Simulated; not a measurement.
# Ag5Sr, a composed functional: a self-consistent calculation at fixed positions

Program: an electronic-structure code (development build), plane waves with its own PAW datasets. The cell matches entry 1509929 of the Crystallography Open Database, at 1.038 times its volume per atom.

## Input

Lengths are in Å, energies in eV and positions fractional. Keys for the starting density, mixing and convergence are left out.

```yaml
crystal:
  lattice:
    - [2.872625, 4.975528, 0.0]
    - [-2.872625, 4.975528, 0.0]
    - [0.0, 0.0, 4.676178]
  atoms:
    - { symbol: Ag, position: [0.3333, 0.3334, 0.0] }
    - { symbol: Ag, position: [0.6666, 0.6667, 0.0] }
    - { symbol: Ag, position: [0.5, 0.5, 0.5] }
    - { symbol: Ag, position: [0.5, 0.0, 0.5] }
    - { symbol: Ag, position: [0.0, 0.5, 0.5] }
    - { symbol: Sr, position: [0.0, 0.0, 0.0] }
kpoints:
  mp_grid: { grid: [2, 2, 3], shift: [0, 0, 0] }
magnetization:
  spin_polarized: false
scf:
  occupations: { method: fermi_dirac }
hamiltonian:
  pseudopotentials: { kind: paw }
  xc:
    exchange: pbe
    correlation: pbe
    exx: { coeff: 0.488, omega: 0.168 }
basis:
  ecutwfc: 420
```

## Result

The hybrid ran on the mesh above. Its free energy and density were then corrected to a 4×4×4 mesh, by adding the change that a PBE run showed between the two meshes.

- Free energy: -41534.9721 eV per cell, -6922.4953 eV per atom (its zero depends on the PAW datasets)
- Valence electrons: 105
- k-points at the start of the run: 6
- Spin: not polarised

Electrons near each atom are the smooth valence density's integral over a sphere (radii in Å: Ag 1.40, Sr 1.40). The spheres may overlap, only waves up to 11 Å⁻¹ are summed, and the values aren't ionic charges.

| Atom | Electrons |
|---|---|
| Ag 1 | 18.12 |
| Ag 2 | 18.12 |
| Ag 3 | 18.12 |
| Ag 4 | 18.12 |
| Ag 5 | 18.12 |
| Sr 6 | 7.94 |

Long-wave Fourier components of the smooth valence density, as its integral over the cell times exp(-iG·r), in electrons:

| h k l | d, Å | Re | Im |
|---|---|---|---|
| 0 1 0 | 4.976 | -25.5 | 0.01 |
| 1 0 0 | 4.976 | -25.5 | -0.01 |
| 1 1 0 | 4.976 | -25.5 | 0.00 |
| 0 0 1 | 4.676 | -9.11 | 0.00 |
| 0 1 1 | 3.408 | 5.25 | 0.00 |
| 0 1 -1 | 3.408 | 5.25 | 0.00 |
| 1 0 1 | 3.408 | 5.25 | 0.00 |
| 1 0 -1 | 3.408 | 5.25 | 0.00 |
| 1 1 1 | 3.408 | 5.26 | 0.00 |
| 1 1 -1 | 3.408 | 5.26 | 0.00 |
| 1 -1 0 | 2.873 | 16.6 | 0.02 |
| 1 2 0 | 2.873 | 16.6 | -0.01 |
| 2 1 0 | 2.873 | 16.6 | 0.01 |
| 0 2 0 | 2.488 | 25.2 | 0.01 |

This state isn't known to be the ground state.
